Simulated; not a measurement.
# Ba2CoO6WH, a composed functional: a self-consistent calculation at fixed positions

Program: an electronic-structure code (development build), plane waves with its own PAW datasets. The cell is a crystal's, with a point defect. It was generated, and needn't be a real material.

## Input

Lengths are in Å, energies in eV and positions fractional. Keys for the starting density, mixing and convergence are left out.

```yaml
crystal:
  lattice:
    - [-0.274792, 4.128015, 3.770856]
    - [4.021437, -0.203241, 3.699305]
    - [4.002655, 4.037682, -0.184458]
  atoms:
    - { symbol: Ba, position: [0.253503, 0.247642, 0.251308] }
    - { symbol: Ba, position: [0.746751, 0.753662, 0.751902] }
    - { symbol: Co, position: [0.997287, 0.006491, 0.004765] }
    - { symbol: O, position: [0.740788, 0.263152, 0.254329] }
    - { symbol: O, position: [0.263615, 0.734923, 0.260203] }
    - { symbol: O, position: [0.268974, 0.738727, 0.734386] }
    - { symbol: O, position: [0.740632, 0.265286, 0.737992] }
    - { symbol: O, position: [0.263329, 0.2597, 0.744831] }
    - { symbol: O, position: [0.731601, 0.736352, 0.266873] }
    - { symbol: W, position: [0.502345, 0.504948, 0.493739] }
    - { symbol: H, position: [0.929959, 0.067969, 0.736295] }
kpoints:
  mp_grid: { grid: [4, 4, 4], shift: [0.0, 0.0, 0.5] }
magnetization:
  spin_polarized: false
scf:
  occupations: { method: fermi_dirac }
  lower_state_search: "off"
hamiltonian:
  pseudopotentials: { kind: paw }
  xc: { exchange: r2scan, correlation: pbesol }
basis:
  ecutwfc: 500
```

## Result

- Free energy: -30937.0959 eV per cell, -2812.4633 eV per atom (its zero depends on the PAW datasets)
- Energy extrapolated to zero smearing: -30937.0175 eV per cell
- Valence electrons: 88
- k-points at the start of the run: 32
- Spin: not polarised

Electrons near each atom are the smooth valence density's integral over a sphere (radii in Å: Ba 1.40, Co 1.39, O 0.95, W 1.40, H 0.66). The spheres may overlap, only waves up to 11 Å⁻¹ are summed, and the values aren't ionic charges.

| Atom | Electrons |
|---|---|
| Ba 1 | 7.43 |
| Ba 2 | 7.43 |
| Co 3 | 16.79 |
| O 4 | 5.76 |
| O 5 | 5.76 |
| O 6 | 5.75 |
| O 7 | 5.84 |
| O 8 | 5.83 |
| O 9 | 5.90 |
| W 10 | 13.66 |
| H 11 | 0.81 |

Long-wave Fourier components of the smooth valence density, as its integral over the cell times exp(-iG·r), in electrons:

| h k l | d, Å | Re | Im |
|---|---|---|---|
| 1 0 0 | 4.827 | 2.09 | 0.65 |
| 0 0 1 | 4.709 | 2.33 | -0.12 |
| 0 1 0 | 4.709 | 2.81 | -0.56 |
| 1 1 1 | 4.417 | 2.46 | -0.06 |
| 1 0 1 | 4.175 | 23.1 | 0.75 |
| 0 1 1 | 4.135 | 23.5 | -0.59 |
| 1 1 0 | 3.820 | 24.0 | -1.48 |
| 1 -1 0 | 3.049 | 18.3 | 1.70 |
| 1 0 -1 | 2.903 | 17.2 | -0.33 |
| 0 1 -1 | 2.864 | 16.5 | -1.86 |
| 1 1 2 | 2.838 | 15.7 | -1.65 |
| 2 1 1 | 2.775 | 15.8 | -0.32 |
| 1 2 1 | 2.718 | 15.7 | -1.00 |
| 1 -1 -1 | 2.568 | 6.45 | 0.64 |

This state isn't known to be the ground state.
